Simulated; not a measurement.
# La2, r2SCANh: a self-consistent calculation at fixed positions

Program: an electronic-structure code (development build), plane waves with its own PAW datasets. The cell is a known structure type with other elements put in, at an estimated volume. It was generated, and needn't be a real material.

## Input

Lengths are in Å, energies in eV and positions fractional. Keys for the starting density, mixing and convergence are left out.

```yaml
crystal:
  lattice:
    - [1.960942, 3.396448, 0.0]
    - [-1.960942, 3.396448, 0.0]
    - [0.0, 0.0, 6.156743]
  atoms:
    - { symbol: La, position: [0.33333, 0.33334, 0.25] }
    - { symbol: La, position: [0.66666, 0.66667, 0.75] }
kpoints:
  mp_grid: { grid: [3, 3, 2], shift: [0, 0, 0] }
magnetization:
  spin_polarized: false
scf:
  occupations: { method: fermi_dirac }
hamiltonian:
  pseudopotentials: { kind: paw }
  xc: r2scanh
basis:
  ecutwfc: 500
```

## Result

The hybrid ran on the mesh above. Its free energy and density were then corrected to a 5×5×3 mesh, by adding the change that an r2SCAN run showed between the two meshes.

- Free energy: -12529.0636 eV per cell, -6264.5318 eV per atom (its zero depends on the PAW datasets)
- Valence electrons: 22
- k-points at the start of the run: 6
- Spin: not polarised

Electrons near each atom are the smooth valence density's integral over a sphere (radii in Å: La 1.40). The spheres may overlap, only waves up to 11 Å⁻¹ are summed, and the values aren't ionic charges.

| Atom | Electrons |
|---|---|
| La 1 | 8.17 |
| La 2 | 8.17 |

Long-wave Fourier components of the smooth valence density, as its integral over the cell times exp(-iG·r), in electrons:

| h k l | d, Å | Re | Im |
|---|---|---|---|
| 0 1 0 | 3.396 | -4.73 | 0.00 |
| 1 0 0 | 3.396 | -4.73 | 0.00 |
| 1 1 0 | 3.396 | -4.73 | 0.00 |
| 0 0 2 | 3.078 | -8.12 | 0.00 |
| 0 1 1 | 2.974 | -6.64 | 0.00 |
| 0 1 -1 | 2.974 | 6.64 | 0.00 |
| 1 0 1 | 2.974 | -6.64 | 0.00 |
| 1 0 -1 | 2.974 | 6.64 | 0.00 |
| 1 1 1 | 2.974 | 6.64 | 0.00 |
| 1 1 -1 | 2.974 | -6.64 | 0.00 |
| 0 1 2 | 2.281 | 2.29 | 0.00 |
| 0 1 -2 | 2.281 | 2.29 | 0.00 |
| 1 0 2 | 2.281 | 2.29 | 0.00 |
| 1 0 -2 | 2.281 | 2.29 | 0.00 |

This state isn't known to be the ground state.
